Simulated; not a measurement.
# Ga6Ca6N6, PBE: a self-consistent calculation at fixed positions

Program: an electronic-structure code (development build), plane waves with its own PAW datasets. The cell is a slab in vacuum. It was generated, and needn't be a real material.

## Input

Lengths are in Å, energies in eV and positions fractional. Keys for the starting density, mixing and convergence are left out.

```yaml
crystal:
  lattice:
    - [7.747998, 0.0, 0.0]
    - [-0.058456, -3.764892, 0.0]
    - [0.0, 0.0, 22.533505]
  atoms:
    - { symbol: Ga, position: [0.063239, 0.016674, 0.033972] }
    - { symbol: Ga, position: [0.07085, 0.072092, 0.201739] }
    - { symbol: Ga, position: [0.081808, 0.99651, 0.350939] }
    - { symbol: Ga, position: [0.885151, 0.511377, 0.124613] }
    - { symbol: Ga, position: [0.926371, 0.501896, 0.279022] }
    - { symbol: Ga, position: [0.923831, 0.520999, 0.437716] }
    - { symbol: Ca, position: [0.634518, 0.912472, 0.042595] }
    - { symbol: Ca, position: [0.666881, 0.058532, 0.201634] }
    - { symbol: Ca, position: [0.664434, 0.036256, 0.358194] }
    - { symbol: Ca, position: [0.357349, 0.496975, 0.125989] }
    - { symbol: Ca, position: [0.335109, 0.47819, 0.280619] }
    - { symbol: Ca, position: [0.345283, 0.485373, 0.444386] }
    - { symbol: "N", position: [0.343095, 0.975856, 0.046035] }
    - { symbol: "N", position: [0.339232, 0.917894, 0.203744] }
    - { symbol: "N", position: [0.333995, 0.95278, 0.35698] }
    - { symbol: "N", position: [0.684065, 0.494734, 0.118192] }
    - { symbol: "N", position: [0.677491, 0.53374, 0.27735] }
    - { symbol: "N", position: [0.702965, 0.494944, 0.442073] }
kpoints:
  mp_grid: { grid: [3, 5, 1], shift: [0.5, 0.0, 0.0] }
magnetization:
  spin_polarized: false
scf:
  occupations: { method: fermi_dirac }
  lower_state_search: "off"
hamiltonian:
  pseudopotentials: { kind: paw }
  xc: pbe
basis:
  ecutwfc: 420
```

## Result

- Free energy: -35907.6542 eV per cell, -1994.8697 eV per atom (its zero depends on the PAW datasets)
- Energy extrapolated to zero smearing: -35907.5833 eV per cell
- Valence electrons: 168
- k-points at the start of the run: 8
- Spin: not polarised

Electrons near each atom are the smooth valence density's integral over a sphere (radii in Å: Ga 1.40, Ca 1.40, N 1.02). The spheres may overlap, only waves up to 11 Å⁻¹ are summed, and the values aren't ionic charges.

| Atom | Electrons |
|---|---|
| Ga 1 | 11.71 |
| Ga 2 | 11.94 |
| Ga 3 | 12.11 |
| Ga 4 | 13.07 |
| Ga 5 | 12.24 |
| Ga 6 | 12.49 |
| Ca 7 | 8.56 |
| Ca 8 | 8.56 |
| Ca 9 | 8.46 |
| Ca 10 | 8.54 |
| Ca 11 | 8.57 |
| Ca 12 | 8.33 |
| N 13 | 4.56 |
| N 14 | 4.65 |
| N 15 | 4.68 |
| N 16 | 5.11 |
| N 17 | 4.72 |
| N 18 | 4.76 |

Long-wave Fourier components of the smooth valence density, as its integral over the cell times exp(-iG·r), in electrons:

| h k l | d, Å | Re | Im |
|---|---|---|---|
| 0 0 1 | 22.534 | 7.00 | -112 |
| 0 0 2 | 11.267 | -10.4 | -0.93 |
| 1 0 0 | 7.747 | 20.4 | 4.28 |
| 0 0 3 | 7.511 | 6.84 | -31.1 |
| 1 0 1 | 7.326 | 1.31 | -14.5 |
| 1 0 -1 | 7.326 | -4.55 | 13.4 |
| 1 0 2 | 6.384 | 0.37 | 4.87 |
| 1 0 -2 | 6.384 | -6.23 | -3.08 |
| 0 0 4 | 5.633 | -3.34 | -2.19 |
| 1 0 3 | 5.393 | 8.09 | -7.25 |
| 1 0 -3 | 5.393 | -1.50 | -6.44 |
| 1 0 4 | 4.556 | -0.04 | -2.57 |
| 1 0 -4 | 4.556 | 5.47 | -5.67 |
| 0 0 5 | 4.507 | 5.20 | -20.3 |

This state isn't known to be the ground state.
